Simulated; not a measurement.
# PbK2Cl6, PBE: a self-consistent calculation at fixed positions

Program: an electronic-structure code (development build), plane waves with its own PAW datasets. The cell is a known structure type with other elements put in, at an estimated volume. It was generated, and needn't be a real material.

## Input

Lengths are in Å, energies in eV and positions fractional. Keys for the starting density, mixing and convergence are left out.

```yaml
crystal:
  lattice:
    - [0.0, 5.059247, 5.059247]
    - [5.059247, 0.0, 5.059247]
    - [5.059247, 5.059247, 0.0]
  atoms:
    - { symbol: Pb, position: [0.0, 0.0, 0.0] }
    - { symbol: K, position: [0.25, 0.25, 0.25] }
    - { symbol: K, position: [0.75, 0.75, 0.75] }
    - { symbol: Cl, position: [0.755, 0.245, 0.245] }
    - { symbol: Cl, position: [0.245, 0.755, 0.245] }
    - { symbol: Cl, position: [0.245, 0.755, 0.755] }
    - { symbol: Cl, position: [0.755, 0.245, 0.755] }
    - { symbol: Cl, position: [0.245, 0.245, 0.755] }
    - { symbol: Cl, position: [0.755, 0.755, 0.245] }
kpoints:
  mp_grid: { grid: [3, 3, 3], shift: [0.0, 0.0, 0.0] }
magnetization:
  spin_polarized: false
scf:
  occupations: { method: fermi_dirac, width: 0.055 }
  lower_state_search: "off"
hamiltonian:
  pseudopotentials: { kind: paw }
  xc: pbe
basis:
  ecutwfc: 420
```

## Result

- Free energy: -21470.2132 eV per cell, -2385.5792 eV per atom (its zero depends on the PAW datasets)
- Energy extrapolated to zero smearing: -21470.2132 eV per cell
- Valence electrons: 74
- k-points at the start of the run: 4
- Spin: not polarised

Electrons near each atom are the smooth valence density's integral over a sphere (radii in Å: Pb 1.40, K 1.40, Cl 1.28). The spheres may overlap, only waves up to 11 Å⁻¹ are summed, and the values aren't ionic charges.

| Atom | Electrons |
|---|---|
| Pb 1 | 12.11 |
| K 2 | 7.78 |
| K 3 | 7.78 |
| Cl 4 | 6.21 |
| Cl 5 | 6.21 |
| Cl 6 | 6.21 |
| Cl 7 | 6.21 |
| Cl 8 | 6.21 |
| Cl 9 | 6.21 |

Long-wave Fourier components of the smooth valence density, as its integral over the cell times exp(-iG·r), in electrons:

| h k l | d, Å | Re | Im |
|---|---|---|---|
| 0 0 1 | 5.842 | 12.5 | 0.00 |
| 0 1 0 | 5.842 | 12.5 | 0.00 |
| 1 0 0 | 5.842 | 12.5 | 0.00 |
| 1 1 1 | 5.842 | 12.5 | 0.00 |
| 0 1 1 | 5.059 | 7.89 | 0.00 |
| 1 0 1 | 5.059 | 7.89 | 0.00 |
| 1 1 0 | 5.059 | 7.89 | 0.00 |
| 0 1 -1 | 3.577 | 11.4 | 0.00 |
| 1 0 -1 | 3.577 | 11.4 | 0.00 |
| 1 1 2 | 3.577 | 11.4 | 0.00 |
| 1 2 1 | 3.577 | 11.4 | 0.00 |
| 1 -1 0 | 3.577 | 11.4 | 0.00 |
| 2 1 1 | 3.577 | 11.4 | 0.00 |
| 0 1 2 | 3.051 | 7.29 | 0.00 |

This state isn't known to be the ground state.
